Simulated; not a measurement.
# IrMn2ReN, PBE: a self-consistent calculation at fixed positions

Program: an electronic-structure code (development build), plane waves with its own PAW datasets. The cell is a crystal's, with a point defect. It was generated, and needn't be a real material.

## Input

Lengths are in Å, energies in eV and positions fractional. Keys for the starting density, mixing and convergence are left out.

```yaml
crystal:
  lattice:
    - [3.80709, -0.014105, -0.032784]
    - [-0.014105, 3.875473, 0.051648]
    - [-0.032784, 0.051648, 3.909067]
  atoms:
    - { symbol: Ir, position: [0.988421, 0.027527, 0.006105] }
    - { symbol: Mn, position: [0.010492, 0.521223, 0.514866] }
    - { symbol: Re, position: [0.492626, 0.98413, 0.50882] }
    - { symbol: Mn, position: [0.522017, 0.508179, 0.003775] }
    - { symbol: "N", position: [0.501649, 0.504488, 0.486219] }
kpoints:
  mp_grid: { grid: [5, 5, 5], shift: [0.0, 0.0, 0.0] }
magnetization:
  spin_polarized: false
scf:
  occupations: { method: fermi_dirac }
  lower_state_search: "off"
hamiltonian:
  pseudopotentials: { kind: paw }
  xc: pbe
basis:
  ecutwfc: 420
```

## Result

- Free energy: -30985.1464 eV per cell, -6197.0293 eV per atom (its zero depends on the PAW datasets)
- Energy extrapolated to zero smearing: -30985.0549 eV per cell
- Valence electrons: 67
- k-points at the start of the run: 63
- Spin: not polarised

Electrons near each atom are the smooth valence density's integral over a sphere (radii in Å: Ir 1.40, Mn 1.40, Re 1.40, N 1.02). The spheres may overlap, only waves up to 11 Å⁻¹ are summed, and the values aren't ionic charges.

| Atom | Electrons |
|---|---|
| Ir 1 | 16.10 |
| Mn 2 | 15.42 |
| Re 3 | 14.27 |
| Mn 4 | 15.29 |
| N 5 | 5.46 |

Long-wave Fourier components of the smooth valence density, as its integral over the cell times exp(-iG·r), in electrons:

| h k l | d, Å | Re | Im |
|---|---|---|---|
| 0 0 1 | 3.908 | -1.83 | 0.60 |
| 0 1 0 | 3.874 | -5.26 | 1.25 |
| 1 0 0 | 3.807 | -1.78 | 1.30 |
| 0 1 1 | 2.788 | 4.29 | -3.60 |
| 1 0 -1 | 2.750 | -0.23 | 2.33 |
| 1 -1 0 | 2.725 | 4.35 | 1.14 |
| 0 1 -1 | 2.716 | 4.61 | -2.84 |
| 1 1 0 | 2.706 | 4.66 | -1.99 |
| 1 0 1 | 2.704 | -0.09 | 3.63 |
| 1 -1 -1 | 2.268 | 26.5 | 2.95 |
| 1 1 1 | 2.231 | 25.8 | -4.72 |
| 1 1 -1 | 2.218 | 25.9 | -1.25 |
| 1 -1 1 | 2.204 | 25.8 | -0.61 |
| 0 0 2 | 1.954 | 26.1 | -2.23 |

This state isn't known to be the ground state.
